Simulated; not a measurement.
# EuGeLi2S4, PBE +U: a self-consistent calculation at fixed positions

Program: an electronic-structure code (development build), plane waves with its own PAW datasets. The cell is a crystal's, with a point defect. It was generated, and needn't be a real material.

## Input

Lengths are in Å, energies in eV and positions fractional. Keys for the starting density, mixing and convergence are left out.

```yaml
crystal:
  lattice:
    - [-3.29113, 3.216796, 3.838973]
    - [3.342406, -3.296344, 3.950226]
    - [3.366127, 3.371342, -3.90662]
  atoms:
    - { symbol: Eu, position: [0.011864, 0.00296, 0.996174], spin: 7.0 }
    - { symbol: Ge, position: [0.51368, 0.508551, 0.003627] }
    - { symbol: Li, position: [0.466858, 0.461003, 0.595232] }
    - { symbol: S, position: [0.528231, 0.131552, 0.006289] }
    - { symbol: S, position: [0.86968, 0.874583, 0.407688] }
    - { symbol: S, position: [0.144985, 0.527301, 0.003487] }
    - { symbol: Li, position: [0.746221, 0.258457, 0.495572] }
    - { symbol: S, position: [0.236293, 0.745777, 0.481963] }
kpoints:
  mp_grid: { grid: [4, 4, 4], shift: [0.5, 0.0, 0.5] }
magnetization:
  spin_polarized: true
  magnetic_field: 321.45
scf:
  occupations: { method: fermi_dirac }
hamiltonian:
  pseudopotentials: { kind: paw }
  xc: pbe
  hubbard:
    projectors: all-electron-ortho-atomic
    sites: [{ species: Eu, l: f, u: 4.69, j: 0.52 }]
basis:
  ecutwfc: 420
```

## Result

- Free energy: -17082.4651 eV per cell, -2135.3081 eV per atom (its zero depends on the PAW datasets)
- Energy extrapolated to zero smearing: -17082.4097 eV per cell
- Valence electrons: 61
- k-points at the start of the run: 32
- Spin: collinear
- Total spin moment of the cell: about 7.2 μB

Electrons near each atom are the smooth valence density's integral over a sphere (radii in Å: Eu 1.40, Ge 1.40, Li 1.40, S 1.32). The spheres may overlap, only waves up to 11 Å⁻¹ are summed, and the values aren't ionic charges. The spin moments are the program's own, from other spheres that don't overlap.

| Atom | Electrons | Spin moment, μB |
|---|---|---|
| Eu 1 | 14.79 | 6.91 |
| Ge 2 | 13.16 | 0.00 |
| Li 3 | 2.79 | 0.02 |
| S 4 | 5.30 | -0.02 |
| S 5 | 5.36 | -0.02 |
| S 6 | 5.35 | 0.00 |
| Li 7 | 2.70 | 0.01 |
| S 8 | 5.14 | -0.01 |

Eigenvalues of the Hubbard occupation matrices (spin up; spin down):

- Eu 1 4f: 0.99 0.99 0.99 0.99 0.99 1.00 1.00; 0.00 0.00 0.00 0.00 0.00 0.00 0.00

Long-wave Fourier components of the smooth valence density, as its integral over the cell times exp(-iG·r), in electrons:

| h k l | d, Å | Re | Im |
|---|---|---|---|
| 0 1 0 | 5.116 | 0.82 | 2.70 |
| 0 1 -1 | 5.081 | -2.91 | -4.10 |
| 1 0 -1 | 5.048 | -2.97 | -0.68 |
| 1 0 0 | 4.978 | 0.79 | -1.97 |
| 0 0 1 | 4.753 | 21.4 | -1.81 |
| 1 -1 0 | 4.646 | 18.0 | -1.02 |
| 1 1 -1 | 3.894 | 9.91 | -1.31 |
| 1 -1 -1 | 3.353 | 16.9 | -0.71 |
| 1 -1 1 | 3.293 | 16.8 | -0.48 |
| 1 1 -2 | 3.020 | 22.9 | 4.37 |
| 0 2 -1 | 3.020 | 23.8 | -9.20 |
| 1 1 0 | 3.004 | 22.7 | 5.98 |
| 2 0 -1 | 2.950 | 22.8 | -10.1 |
| 0 1 1 | 2.815 | 0.78 | -4.44 |

This state isn't known to be the ground state.
